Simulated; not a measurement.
# Al4Li, a composed functional: a self-consistent calculation at fixed positions

Program: an electronic-structure code (development build), plane waves with its own PAW datasets. The cell is a known structure type with other elements put in, at an estimated volume. It was generated, and needn't be a real material.

## Input

Lengths are in Å, energies in eV and positions fractional. Keys for the starting density, mixing and convergence are left out.

```yaml
crystal:
  lattice:
    - [0.0, 4.104968, 0.0]
    - [4.104968, 0.0, 0.0]
    - [2.052484, 2.052484, -5.120861]
  atoms:
    - { symbol: Al, position: [0.75, 0.25, 0.5] }
    - { symbol: Al, position: [0.25, 0.75, 0.5] }
    - { symbol: Al, position: [0.39572, 0.39572, 0.20856] }
    - { symbol: Al, position: [0.60428, 0.60428, 0.79144] }
    - { symbol: Li, position: [0.0, 0.0, 0.0] }
kpoints:
  mp_grid: { grid: [3, 3, 2], shift: [0, 0, 0] }
magnetization:
  spin_polarized: false
scf:
  occupations: { method: fermi_dirac }
hamiltonian:
  pseudopotentials: { kind: paw }
  xc: { exchange: pbesol, correlation: pbesol, exx: { coeff: 0.449 } }
basis:
  ecutwfc: 420
```

## Result

The hybrid ran on the mesh above. Its free energy and density were then corrected to a 5×5×4 mesh, by adding the change that a PBEsol run showed between the two meshes.

- Free energy: -2331.7044 eV per cell, -466.3409 eV per atom (its zero depends on the PAW datasets)
- Valence electrons: 15
- k-points at the start of the run: 8
- Spin: not polarised

Electrons near each atom are the smooth valence density's integral over a sphere (radii in Å: Al 1.40, Li 1.40). The spheres may overlap, only waves up to 11 Å⁻¹ are summed, and the values aren't ionic charges.

| Atom | Electrons |
|---|---|
| Al 1 | 2.27 |
| Al 2 | 2.27 |
| Al 3 | 2.54 |
| Al 4 | 2.54 |
| Li 5 | 2.48 |

Long-wave Fourier components of the smooth valence density, as its integral over the cell times exp(-iG·r), in electrons:

| h k l | d, Å | Re | Im |
|---|---|---|---|
| 0 0 1 | 5.121 | -0.18 | 0.00 |
| 0 1 0 | 3.810 | 0.22 | 0.00 |
| 0 1 1 | 3.810 | 0.23 | 0.00 |
| 1 0 0 | 3.810 | 0.22 | 0.00 |
| 1 0 1 | 3.810 | 0.23 | 0.00 |
| 1 1 1 | 2.903 | 1.85 | 0.00 |
| 1 -1 0 | 2.903 | 1.76 | 0.00 |
| 0 1 2 | 2.625 | 1.88 | 0.00 |
| 0 1 -1 | 2.625 | 1.88 | 0.00 |
| 1 0 2 | 2.625 | 1.88 | 0.00 |
| 1 0 -1 | 2.625 | 1.88 | 0.00 |
| 0 0 2 | 2.560 | 1.76 | 0.00 |
| 1 1 0 | 2.525 | 2.07 | 0.00 |
| 1 -1 1 | 2.525 | 2.02 | 0.00 |

This state isn't known to be the ground state.
